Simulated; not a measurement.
# Ge2S2Zr2, r2SCAN: a self-consistent calculation at fixed positions

Program: an electronic-structure code (development build), plane waves with its own PAW datasets. The cell is a crystal's, with a point defect. It was generated, and needn't be a real material.

## Input

Lengths are in Å, energies in eV and positions fractional. Keys for the starting density, mixing and convergence are left out.

```yaml
crystal:
  lattice:
    - [3.663608, -0.013273, 0.005495]
    - [-0.013273, 3.68501, 0.014761]
    - [0.011975, 0.032166, 8.031875]
  atoms:
    - { symbol: Ge, position: [0.980679, 0.575167, 0.658677] }
    - { symbol: S, position: [0.50146, 0.959914, 0.375996] }
    - { symbol: S, position: [0.040232, 0.950239, 0.008655] }
    - { symbol: Ge, position: [0.459222, 0.565842, 0.033762] }
    - { symbol: Zr, position: [0.969363, 0.4495, 0.276369] }
    - { symbol: Zr, position: [0.440794, 0.995995, 0.685201] }
kpoints:
  mp_grid: { grid: [5, 5, 3], shift: [0.0, 0.0, 0.0] }
magnetization:
  spin_polarized: false
scf:
  occupations: { method: fermi_dirac }
  lower_state_search: "off"
hamiltonian:
  pseudopotentials: { kind: paw }
  xc: r2scan
basis:
  ecutwfc: 500
```

## Result

- Free energy: -18810.4035 eV per cell, -3135.0673 eV per atom (its zero depends on the PAW datasets)
- Energy extrapolated to zero smearing: -18810.3761 eV per cell
- Valence electrons: 64
- k-points at the start of the run: 38
- Spin: not polarised

Electrons near each atom are the smooth valence density's integral over a sphere (radii in Å: Ge 1.40, S 1.32, Zr 1.40). The spheres may overlap, only waves up to 11 Å⁻¹ are summed, and the values aren't ionic charges.

| Atom | Electrons |
|---|---|
| Ge 1 | 13.45 |
| S 2 | 5.57 |
| S 3 | 5.57 |
| Ge 4 | 13.33 |
| Zr 5 | 10.03 |
| Zr 6 | 10.28 |

Long-wave Fourier components of the smooth valence density, as the integral over the cell of the density times exp(-iG·r), in electrons:

| h k l | d, Å | Re | Im |
|---|---|---|---|
| 0 0 1 | 8.032 | 1.16 | 3.62 |
| 0 0 2 | 4.016 | -3.45 | -14.8 |
| 0 1 0 | 3.685 | -12.6 | 9.08 |
| 1 0 0 | 3.663 | 0.50 | -3.48 |
| 0 1 1 | 3.359 | -9.83 | 6.34 |
| 0 1 -1 | 3.339 | -0.38 | -2.11 |
| 1 0 1 | 3.337 | -6.87 | -2.51 |
| 1 0 -1 | 3.329 | -10.5 | -4.00 |
| 0 1 2 | 2.726 | 4.46 | 11.1 |
| 1 0 2 | 2.711 | -13.0 | -4.61 |
| 0 1 -2 | 2.704 | -6.54 | -3.64 |
| 1 0 -2 | 2.702 | -9.36 | -0.79 |
| 0 0 3 | 2.677 | 27.1 | -3.11 |
| 1 -1 0 | 2.607 | -10.0 | -1.10 |

This state isn't known to be the ground state.
